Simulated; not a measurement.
# Ni2Se2, PBE +U: a self-consistent calculation at fixed positions

Program: an electronic-structure code (development build), plane waves with its own PAW datasets. The cell is a known structure type with other elements put in, at an estimated volume. It was generated, and needn't be a real material.

## Input

Lengths are in Å, energies in eV and positions fractional. Keys for the starting density, mixing and convergence are left out.

```yaml
crystal:
  lattice:
    - [5.22449093, 2.61224546, 2.61224546]
    - [2.61224546, 5.22449093, 2.61224546]
    - [2.61224546, 2.61224546, 5.22449093]
  symmetry: { detect: false, time_reversal: true }
  atoms:
    - { symbol: Ni, position: [0.0, 0.0, 0.0], spin: 2.0 }
    - { symbol: Ni, position: [0.5, 0.5, 0.5], spin: 2.0 }
    - { symbol: Se, position: [0.25, 0.25, 0.25] }
    - { symbol: Se, position: [0.75, 0.75, 0.75] }
kpoints:
  mp_grid: { grid: [6, 6, 6], shift: [0.0, 0.0, 0.0] }
magnetization:
  spin_polarized: true
scf:
  occupations: { method: fermi_dirac }
hamiltonian:
  pseudopotentials: { kind: paw }
  xc: pbe
  hubbard:
    projectors: all-electron-ortho-atomic
    sites: [{ species: Ni, l: d, u_eff: 3.25 }]
basis:
  ecutwfc: 420
```

## Result

- Free energy: -22615.6758 eV per cell, -5653.9189 eV per atom (its zero depends on the PAW datasets)
- Energy extrapolated to zero smearing: -22615.6609 eV per cell
- Valence electrons: 68
- k-points at the start of the run: 112
- Spin: collinear
- Total spin moment of the cell: about 0.0 μB

Electrons near each atom are the smooth valence density's integral over a sphere (radii in Å: Ni 1.38, Se 1.40). The spheres may overlap, only waves up to 11 Å⁻¹ are summed, and the values aren't ionic charges. The spin moments are the program's own, from other spheres that don't overlap.

| Atom | Electrons | Spin moment, μB |
|---|---|---|
| Ni 1 | 17.23 | 1.23 |
| Ni 2 | 17.23 | -1.23 |
| Se 3 | 15.00 | 0.00 |
| Se 4 | 15.00 | 0.00 |

Long-wave Fourier components of the smooth valence density, as the integral over the cell of the density times exp(-iG·r), in electrons:

| h k l | d, Å | Re | Im |
|---|---|---|---|
| 1 1 0 | 3.016 | 5.30 | 0.00 |
| 0 1 1 | 3.016 | 5.30 | 0.00 |
| 1 0 1 | 3.016 | 5.30 | 0.00 |
| 2 2 2 | 3.016 | 5.31 | 0.00 |
| 1 2 1 | 2.612 | 44.8 | 0.00 |
| 2 1 1 | 2.612 | 44.8 | 0.00 |
| 1 1 2 | 2.612 | 44.8 | 0.00 |
| 1 -1 0 | 1.847 | 33.9 | 0.00 |
| 0 1 -1 | 1.847 | 33.9 | 0.00 |
| 1 0 -1 | 1.847 | 33.9 | 0.00 |
| 3 3 2 | 1.847 | 33.9 | 0.00 |
| 2 3 3 | 1.847 | 33.9 | 0.00 |
| 3 2 3 | 1.847 | 33.9 | 0.00 |
| 0 2 0 | 1.575 | 4.76 | 0.00 |

This state isn't known to be the ground state.
